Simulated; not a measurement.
# Cs2FeF6Na, PBEsol +U: a self-consistent calculation at fixed positions

Program: an electronic-structure code (development build), plane waves with its own PAW datasets. The cell is strained, with displaced atoms. It was generated, and needn't be a real material.

## Input

Lengths are in Å, energies in eV and positions fractional. Keys for the starting density, mixing and convergence are left out.

```yaml
crystal:
  lattice:
    - [0.05469, 4.391125, 4.396779]
    - [4.469208, 0.060364, 4.391105]
    - [4.472347, 4.38859, 0.057225]
  atoms:
    - { symbol: Cs, position: [0.248309, 0.26793, 0.233886] }
    - { symbol: Cs, position: [0.764728, 0.775798, 0.751081] }
    - { symbol: Fe, position: [0.004992, 0.011999, 0.016637] }
    - { symbol: F, position: [0.773094, 0.226308, 0.22965] }
    - { symbol: F, position: [0.221974, 0.778928, 0.201037] }
    - { symbol: F, position: [0.259192, 0.771946, 0.783381] }
    - { symbol: F, position: [0.768268, 0.189793, 0.787435] }
    - { symbol: F, position: [0.214271, 0.217238, 0.753802] }
    - { symbol: F, position: [0.779789, 0.790003, 0.198652] }
    - { symbol: Na, position: [0.476341, 0.539928, 0.496184] }
kpoints:
  mp_grid: { grid: [4, 4, 4], shift: [0.5, 0.5, 0.0] }
magnetization:
  spin_polarized: true
scf:
  occupations: { method: fermi_dirac }
hamiltonian:
  pseudopotentials: { kind: paw }
  xc: pbesol
  hubbard:
    projectors: all-electron-ortho-atomic
    sites:
      - { species: Fe, l: d, u_eff: 4.68 }
      - { species: F, l: p, u_eff: 0.0 }
    v: [{ species: [Fe, F], l: [d, p], v: 1.39, r_cut: 2.113 }]
basis:
  ecutwfc: 420
```

## Result

- Free energy: -21906.7713 eV per cell, -2190.6771 eV per atom (its zero depends on the PAW datasets)
- Energy extrapolated to zero smearing: -21906.7713 eV per cell
- Valence electrons: 85
- k-points at the start of the run: 32
- Spin: collinear
- Total spin moment of the cell: about 5.0 μB

Electrons near each atom are the smooth valence density's integral over a sphere (radii in Å: Cs 1.40, Fe 1.40, F 0.96, Na 1.40). The spheres may overlap, only waves up to 11 Å⁻¹ are summed, and the values aren't ionic charges. The spin moments are the program's own, from other spheres that don't overlap.

| Atom | Electrons | Spin moment, μB |
|---|---|---|
| Cs 1 | 6.71 | 0.00 |
| Cs 2 | 6.71 | 0.00 |
| Fe 3 | 16.37 | 3.73 |
| F 4 | 6.70 | 0.12 |
| F 5 | 6.76 | 0.14 |
| F 6 | 6.69 | 0.07 |
| F 7 | 6.68 | 0.08 |
| F 8 | 6.72 | 0.13 |
| F 9 | 6.70 | 0.10 |
| Na 10 | 8.23 | 0.00 |

Long-wave Fourier components of the smooth valence density, as the integral over the cell of the density times exp(-iG·r), in electrons:

| h k l | d, Å | Re | Im |
|---|---|---|---|
| 1 1 1 | 5.134 | 12.6 | -1.56 |
| 1 0 0 | 5.051 | 11.6 | -1.48 |
| 0 0 1 | 5.045 | 14.3 | -1.09 |
| 0 1 0 | 5.041 | 14.7 | 1.19 |
| 0 1 1 | 4.443 | 22.8 | 0.65 |
| 1 1 0 | 4.365 | 23.7 | 0.12 |
| 1 0 1 | 4.359 | 23.4 | -0.99 |
| 1 1 2 | 3.132 | 14.4 | -1.42 |
| 1 2 1 | 3.132 | 14.1 | -4.04 |
| 2 1 1 | 3.107 | 14.1 | -9.65 |
| 1 0 -1 | 3.096 | 14.1 | 3.06 |
| 1 -1 0 | 3.091 | 13.8 | 6.05 |
| 0 1 -1 | 3.062 | 15.4 | -0.95 |
| 1 2 2 | 2.692 | 3.28 | -0.07 |

This state isn't known to be the ground state.
